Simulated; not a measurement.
# CuZr2Sb3C2Cl2O4Pb2, r2SCAN: a self-consistent calculation at fixed positions

Program: an electronic-structure code (development build), plane waves with its own PAW datasets. The cell is a stack of two films. It was generated, and needn't be a real material.

## Input

Lengths are in Å, energies in eV and positions fractional. Keys for the starting density, mixing and convergence are left out.

```yaml
crystal:
  lattice:
    - [4.076017, -0.108576, 0.043275]
    - [-0.083823, 4.175583, -0.011089]
    - [0.201133, -0.052764, 18.138446]
  atoms:
    - { symbol: Cu, position: [0.7092, 0.38039, 0.217967] }
    - { symbol: Zr, position: [0.69715, 0.883344, 0.10051] }
    - { symbol: Zr, position: [0.195576, 0.374578, 0.330241] }
    - { symbol: Sb, position: [0.200504, 0.87323, 0.217755] }
    - { symbol: Sb, position: [0.694222, 0.875444, 0.383016] }
    - { symbol: Sb, position: [0.202001, 0.384476, 0.049911] }
    - { symbol: C, position: [0.115153, 0.346946, 0.550908] }
    - { symbol: C, position: [0.853802, 0.609135, 0.55353] }
    - { symbol: Cl, position: [0.815178, 0.304186, 0.752707] }
    - { symbol: Cl, position: [0.299846, 0.796903, 0.879128] }
    - { symbol: O, position: [0.281897, 0.321905, 0.610648] }
    - { symbol: O, position: [0.136279, 0.169385, 0.493841] }
    - { symbol: O, position: [0.674643, 0.631055, 0.49593] }
    - { symbol: O, position: [0.832531, 0.783696, 0.61271] }
    - { symbol: Pb, position: [0.290353, 0.79038, 0.699306] }
    - { symbol: Pb, position: [0.813858, 0.305491, 0.934134] }
kpoints:
  mp_grid: { grid: [5, 4, 1], shift: [0.0, 0.5, 0.0] }
magnetization:
  spin_polarized: false
scf:
  occupations: { method: fermi_dirac }
  lower_state_search: "off"
hamiltonian:
  pseudopotentials: { kind: paw }
  xc: r2scan
basis:
  ecutwfc: 500
```

## Result

- Free energy: -63307.1044 eV per cell, -3956.6940 eV per atom (its zero depends on the PAW datasets)
- Energy extrapolated to zero smearing: -63307.0226 eV per cell
- Valence electrons: 162
- k-points at the start of the run: 10
- Spin: not polarised

Electrons near each atom are the smooth valence density's integral over a sphere (radii in Å: Cu 1.40, Zr 1.40, Sb 1.40, C 1.06, Cl 1.28, O 0.95, Pb 1.40). The spheres may overlap, only waves up to 11 Å⁻¹ are summed, and the values aren't ionic charges.

| Atom | Electrons |
|---|---|
| Cu 1 | 18.43 |
| Zr 2 | 9.91 |
| Zr 3 | 9.87 |
| Sb 4 | 13.24 |
| Sb 5 | 13.03 |
| Sb 6 | 13.33 |
| C 7 | 5.32 |
| C 8 | 5.23 |
| Cl 9 | 6.21 |
| Cl 10 | 6.19 |
| O 11 | 5.91 |
| O 12 | 5.90 |
| O 13 | 5.91 |
| O 14 | 5.91 |
| Pb 15 | 11.74 |
| Pb 16 | 11.94 |

Long-wave Fourier components of the smooth valence density, as its integral over the cell times exp(-iG·r), in electrons:

| h k l | d, Å | Re | Im |
|---|---|---|---|
| 0 0 1 | 18.135 | -1.49 | -24.5 |
| 0 0 2 | 9.068 | -7.95 | -14.9 |
| 0 0 3 | 6.045 | 4.18 | 12.8 |
| 0 0 4 | 4.534 | 5.55 | 11.4 |
| 0 1 0 | 4.172 | -11.4 | -3.92 |
| 1 0 0 | 4.072 | 6.83 | 4.89 |
| 0 1 -1 | 4.070 | 1.52 | -14.5 |
| 0 1 1 | 4.061 | -10.5 | -11.9 |
| 1 0 1 | 3.992 | 10.6 | 3.66 |
| 1 0 -1 | 3.955 | -10.9 | -3.70 |
| 0 1 -2 | 3.797 | -7.50 | -12.0 |
| 0 1 2 | 3.783 | 0.38 | -2.18 |
| 1 0 2 | 3.745 | -1.25 | 0.84 |
| 1 0 -2 | 3.685 | 15.4 | 3.88 |

This state isn't known to be the ground state.
